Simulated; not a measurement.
# GaAs, PBE: a self-consistent calculation at fixed positions

Program: an electronic-structure code (development build), plane waves with its own PAW datasets. The cell is a known structure type with other elements put in, at an estimated volume. It was generated, and needn't be a real material.

## Input

Lengths are in Å, energies in eV and positions fractional. Keys for the starting density, mixing and convergence are left out.

```yaml
crystal:
  lattice:
    - [0.0, 2.897449, 2.897449]
    - [2.897449, 0.0, 2.897449]
    - [2.897449, 2.897449, 0.0]
  atoms:
    - { symbol: Ga, position: [0.0, 0.0, 0.0] }
    - { symbol: As, position: [0.25, 0.25, 0.25] }
kpoints:
  mp_grid: { grid: [5, 5, 5], shift: [0.0, 0.0, 0.0] }
magnetization:
  spin_polarized: false
scf:
  occupations: { method: cold, width: 0.0656 }
  lower_state_search: "off"
hamiltonian:
  pseudopotentials: { kind: paw }
  xc: pbe
basis:
  ecutwfc: 420
```

## Result

- Free energy: -8639.7924 eV per cell, -4319.8962 eV per atom (its zero depends on the PAW datasets)
- Energy extrapolated to zero smearing: -8639.7923 eV per cell
- Valence electrons: 28
- k-points at the start of the run: 10
- Spin: not polarised

Electrons near each atom are the smooth valence density's integral over a sphere (radii in Å: Ga 1.40, As 1.40). The spheres may overlap, only waves up to 11 Å⁻¹ are summed, and the values aren't ionic charges.

| Atom | Electrons |
|---|---|
| Ga 1 | 12.00 |
| As 2 | 14.11 |

Long-wave Fourier components of the smooth valence density, as its integral over the cell times exp(-iG·r), in electrons:

| h k l | d, Å | Re | Im |
|---|---|---|---|
| 0 0 1 | 3.346 | 9.58 | -10.8 |
| 0 1 0 | 3.346 | 9.58 | -10.8 |
| 1 0 0 | 3.346 | 9.58 | -10.8 |
| 1 1 1 | 3.346 | 9.58 | 10.8 |
| 0 1 1 | 2.897 | -0.95 | 0.00 |
| 1 0 1 | 2.897 | -0.95 | 0.00 |
| 1 1 0 | 2.897 | -0.95 | 0.00 |
| 0 1 -1 | 2.049 | 14.4 | 0.00 |
| 1 0 -1 | 2.049 | 14.4 | 0.00 |
| 1 1 2 | 2.049 | 14.4 | 0.00 |
| 1 -1 0 | 2.049 | 14.4 | 0.00 |
| 1 2 1 | 2.049 | 14.4 | 0.00 |
| 2 1 1 | 2.049 | 14.4 | 0.00 |
| 1 1 -1 | 1.747 | 6.16 | -6.10 |

This state isn't known to be the ground state.
